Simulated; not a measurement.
# Cl8Li5GeCo, a composed functional: a self-consistent calculation at fixed positions

Program: an electronic-structure code (development build), plane waves with its own PAW datasets. The cell is a crystal's, with a point defect. It was generated, and needn't be a real material.

## Input

Lengths are in Å, energies in eV and positions fractional. Keys for the starting density, mixing and convergence are left out.

```yaml
crystal:
  lattice:
    - [-0.053924, 5.191554, 5.285245]
    - [5.36599, 0.002262, 5.229059]
    - [5.405932, 5.175311, -0.03768]
  atoms:
    - { symbol: Cl, position: [0.734067, 0.244429, 0.238143] }
    - { symbol: Cl, position: [0.270064, 0.723835, 0.283477] }
    - { symbol: Cl, position: [0.275469, 0.747997, 0.752417] }
    - { symbol: Cl, position: [0.738185, 0.264284, 0.732125] }
    - { symbol: Cl, position: [0.191784, 0.249617, 0.769781] }
    - { symbol: Cl, position: [0.704732, 0.762384, 0.294051] }
    - { symbol: Cl, position: [0.205124, 0.270604, 0.248356] }
    - { symbol: Cl, position: [0.764994, 0.71535, 0.77248] }
    - { symbol: Li, position: [0.498188, 0.979673, 0.021205] }
    - { symbol: Li, position: [0.522874, 0.005068, 0.519813] }
    - { symbol: Ge, position: [0.980417, 0.501704, 0.4882] }
    - { symbol: Li, position: [0.98675, 0.469731, 0.027529] }
    - { symbol: Li, position: [0.50838, 0.508951, 0.036555] }
    - { symbol: Li, position: [0.01302, 0.996432, 0.49657] }
    - { symbol: Co, position: [0.002806, 0.987467, 0.992074] }
kpoints:
  mp_grid: { grid: [3, 3, 3], shift: [0.0, 0.0, 0.0] }
magnetization:
  spin_polarized: false
scf:
  occupations: { method: fermi_dirac }
  lower_state_search: "off"
hamiltonian:
  pseudopotentials: { kind: paw }
  xc: { exchange: r2scan, correlation: pbe }
basis:
  ecutwfc: 500
```

## Result

- Free energy: -19148.4118 eV per cell, -1276.5608 eV per atom (its zero depends on the PAW datasets)
- Energy extrapolated to zero smearing: -19148.2790 eV per cell
- Valence electrons: 102
- k-points at the start of the run: 14
- Spin: not polarised

Electrons near each atom are the smooth valence density's integral over a sphere (radii in Å: Cl 1.28, Li 1.40, Ge 1.40, Co 1.39). The spheres may overlap, only waves up to 11 Å⁻¹ are summed, and the values aren't ionic charges.

| Atom | Electrons |
|---|---|
| Cl 1 | 6.30 |
| Cl 2 | 6.25 |
| Cl 3 | 6.24 |
| Cl 4 | 6.25 |
| Cl 5 | 6.30 |
| Cl 6 | 6.28 |
| Cl 7 | 6.30 |
| Cl 8 | 6.29 |
| Li 9 | 2.43 |
| Li 10 | 2.54 |
| Ge 11 | 12.53 |
| Li 12 | 2.68 |
| Li 13 | 2.72 |
| Li 14 | 2.46 |
| Co 15 | 16.05 |

Long-wave Fourier components of the smooth valence density, as its integral over the cell times exp(-iG·r), in electrons:

| h k l | d, Å | Re | Im |
|---|---|---|---|
| 1 0 0 | 6.154 | 25.4 | 2.07 |
| 0 0 1 | 6.128 | 4.21 | -0.91 |
| 1 1 1 | 6.073 | 26.4 | 2.49 |
| 0 1 0 | 6.069 | 2.61 | 1.24 |
| 0 1 1 | 5.412 | 19.9 | 0.38 |
| 1 1 0 | 5.275 | 1.95 | -6.08 |
| 1 0 1 | 5.182 | 1.90 | 0.32 |
| 1 0 -1 | 3.811 | 2.35 | -3.84 |
| 1 -1 0 | 3.748 | 0.39 | 2.49 |
| 1 2 1 | 3.745 | 1.48 | 1.54 |
| 1 1 2 | 3.738 | 1.51 | -1.08 |
| 2 1 1 | 3.703 | 18.5 | 4.49 |
| 0 1 -1 | 3.690 | 18.6 | -2.51 |
| 1 -1 -1 | 3.262 | 18.4 | -1.43 |

This state isn't known to be the ground state.
